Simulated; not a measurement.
# HfNiP, r2SCAN: a self-consistent calculation at fixed positions

Program: an electronic-structure code (development build), plane waves with its own PAW datasets. The cell is a known structure type with other elements put in, then strained and with its atoms displaced. It was generated, and needn't be a real material.

## Input

Lengths are in Å, energies in eV and positions fractional. Keys for the starting density, mixing and convergence are left out.

```yaml
crystal:
  lattice:
    - [-0.057657, 2.886711, 2.913629]
    - [2.952794, -0.079906, 2.935878]
    - [2.930653, 2.886819, -0.057765]
  atoms:
    - { symbol: Hf, position: [0.057258, 0.024617, 0.947294] }
    - { symbol: Ni, position: [0.537919, 0.421533, 0.506512], spin: 2.0 }
    - { symbol: P, position: [0.239232, 0.167729, 0.279955] }
kpoints:
  mp_grid: { grid: [5, 5, 5], shift: [0.5, 0.5, 0.0] }
magnetization:
  spin_polarized: true
scf:
  occupations: { method: fermi_dirac, width: 0.0193 }
hamiltonian:
  pseudopotentials: { kind: paw }
  xc: r2scan
basis:
  ecutwfc: 500
```

## Result

- Free energy: -22338.0125 eV per cell, -7446.0042 eV per atom (its zero depends on the PAW datasets)
- Energy extrapolated to zero smearing: -22338.0111 eV per cell
- Valence electrons: 49
- k-points at the start of the run: 63
- Spin: collinear, with every site's spin moment under 0.01 μB

Electrons near each atom are the smooth valence density's integral over a sphere (radii in Å: Hf 1.40, Ni 1.38, P 1.39). The spheres may overlap, only waves up to 11 Å⁻¹ are summed, and the values aren't ionic charges.

| Atom | Electrons |
|---|---|
| Hf 1 | 24.31 |
| Ni 2 | 17.72 |
| P 3 | 5.25 |

Long-wave Fourier components of the smooth valence density, as its integral over the cell times exp(-iG·r), in electrons:

| h k l | d, Å | Re | Im |
|---|---|---|---|
| 0 1 0 | 3.454 | 7.15 | -11.9 |
| 0 0 1 | 3.420 | 2.84 | 4.51 |
| 1 0 0 | 3.419 | 3.75 | -5.55 |
| 1 1 1 | 3.331 | 3.30 | -4.48 |
| 0 1 1 | 2.970 | 27.5 | 8.38 |
| 1 1 0 | 2.953 | 26.6 | -6.14 |
| 1 0 1 | 2.925 | 28.3 | -4.01 |
| 1 -1 0 | 2.113 | 21.5 | -10.3 |
| 0 1 -1 | 2.107 | 21.2 | -0.11 |
| 1 0 -1 | 2.107 | 21.1 | -10.2 |
| 1 2 1 | 2.081 | 20.5 | 3.22 |
| 1 1 2 | 2.056 | 23.1 | 3.76 |
| 2 1 1 | 2.050 | 21.7 | -6.47 |
| 1 -1 -1 | 1.802 | 1.83 | 0.64 |

This state isn't known to be the ground state.
